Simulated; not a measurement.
# Si2, r2SCAN: a self-consistent calculation at fixed positions

Program: an electronic-structure code (development build), plane waves with its own PAW datasets. The system is an isolated atom, molecule or cluster in a periodic box.

## Input

Lengths are in Å, energies in eV and positions fractional. Keys for the starting density, mixing and convergence are left out.

```yaml
crystal:
  lattice:
    - [10.174629, 0.0, 0.0]
    - [0.0, 10.867951, 0.0]
    - [0.0, 0.0, 12.724981]
  atoms:
    - { symbol: Si, position: [0.102571, 0.705776, 0.967341] }
    - { symbol: Si, position: [0.916057, 0.711185, 0.101424] }
kpoints:
  mp_grid: { grid: [1, 1, 1], shift: [0.0, 0.0, 0.0] }
magnetization:
  spin_polarized: false
scf:
  occupations: { method: fermi_dirac }
  lower_state_search: "off"
hamiltonian:
  pseudopotentials: { kind: paw }
  xc: r2scan
basis:
  ecutwfc: 500
```

## Result

- Free energy: -1271.2223 eV per cell, -635.6112 eV per atom (its zero depends on the PAW datasets)
- Energy extrapolated to zero smearing: -1271.0635 eV per cell
- Valence electrons: 8
- k-points at the start of the run: 1
- Spin: not polarised

Electrons near each atom are the smooth valence density's integral over a sphere (radii in Å: Si 1.40). The spheres may overlap, only waves up to 11 Å⁻¹ are summed, and the values aren't ionic charges.

| Atom | Electrons |
|---|---|
| Si 1 | 2.69 |
| Si 2 | 2.69 |

Long-wave Fourier components of the smooth valence density, as its integral over the cell times exp(-iG·r), in electrons:

| h k l | d, Å | Re | Im |
|---|---|---|---|
| 0 0 1 | 12.725 | 6.57 | -1.44 |
| 0 1 0 | 10.868 | -1.86 | 6.96 |
| 1 0 0 | 10.175 | 5.85 | -0.34 |
| 0 1 1 | 8.264 | -0.27 | 6.01 |
| 0 1 -1 | 8.264 | -2.80 | 5.43 |
| 1 0 1 | 7.947 | 6.25 | -1.76 |
| 1 0 -1 | 7.947 | 3.39 | 0.54 |
| 1 1 0 | 7.428 | -1.07 | 5.24 |
| 1 -1 0 | 7.428 | -1.64 | -4.95 |
| 1 1 1 | 6.415 | 0.08 | 5.88 |
| 1 1 -1 | 6.415 | -1.29 | 2.90 |
| 1 -1 1 | 6.415 | -2.98 | -5.03 |
| 1 -1 -1 | 6.415 | -0.31 | -2.99 |
| 0 0 2 | 6.362 | 3.50 | -1.62 |

This state isn't known to be the ground state.
